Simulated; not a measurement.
# CeC, PBE: a self-consistent calculation at fixed positions

Program: an electronic-structure code (development build), plane waves with its own PAW datasets. The cell is a known structure type with other elements put in, then strained and with its atoms displaced. It was generated, and needn't be a real material.

## Input

Lengths are in Å, energies in eV and positions fractional. Keys for the starting density, mixing and convergence are left out.

```yaml
crystal:
  lattice:
    - [0.00095, 2.714094, 2.704419]
    - [2.681834, 0.023386, 2.681983]
    - [2.692977, 2.702802, 0.012243]
  atoms:
    - { symbol: Ce, position: [0.049569, 0.015746, 0.984995] }
    - { symbol: C, position: [0.523832, 0.478448, 0.487067] }
kpoints:
  mp_grid: { grid: [6, 6, 6], shift: [0.0, 0.5, 0.0] }
magnetization:
  spin_polarized: false
scf:
  occupations: { method: fermi_dirac }
  lower_state_search: "off"
hamiltonian:
  pseudopotentials: { kind: paw }
  xc: pbe
basis:
  ecutwfc: 420
```

## Result

- Free energy: -6826.5546 eV per cell, -3413.2773 eV per atom (its zero depends on the PAW datasets)
- Energy extrapolated to zero smearing: -6826.5216 eV per cell
- Valence electrons: 16
- k-points at the start of the run: 108
- Spin: not polarised

Electrons near each atom are the smooth valence density's integral over a sphere (radii in Å: Ce 1.40, C 1.06). The spheres may overlap, only waves up to 11 Å⁻¹ are summed, and the values aren't ionic charges.

| Atom | Electrons |
|---|---|
| Ce 1 | 9.30 |
| C 2 | 3.52 |

Long-wave Fourier components of the smooth valence density, as its integral over the cell times exp(-iG·r), in electrons:

| h k l | d, Å | Re | Im |
|---|---|---|---|
| 1 1 1 | 3.120 | 2.06 | -1.72 |
| 1 0 0 | 3.119 | 2.10 | -1.12 |
| 0 0 1 | 3.102 | 2.27 | 0.25 |
| 0 1 0 | 3.084 | 2.25 | -0.83 |
| 1 0 1 | 2.697 | 5.73 | -0.93 |
| 1 1 0 | 2.687 | 5.48 | -1.45 |
| 0 1 1 | 2.687 | 5.73 | 0.46 |
| 2 1 1 | 1.916 | 1.91 | -0.78 |
| 1 1 2 | 1.908 | 2.06 | -0.12 |
| 1 0 -1 | 1.904 | 1.96 | -0.67 |
| 1 -1 0 | 1.899 | 1.99 | -0.50 |
| 1 2 1 | 1.896 | 1.93 | -0.27 |
| 0 1 -1 | 1.891 | 1.99 | -0.16 |
| 2 1 2 | 1.632 | -0.34 | -0.13 |

This state isn't known to be the ground state.
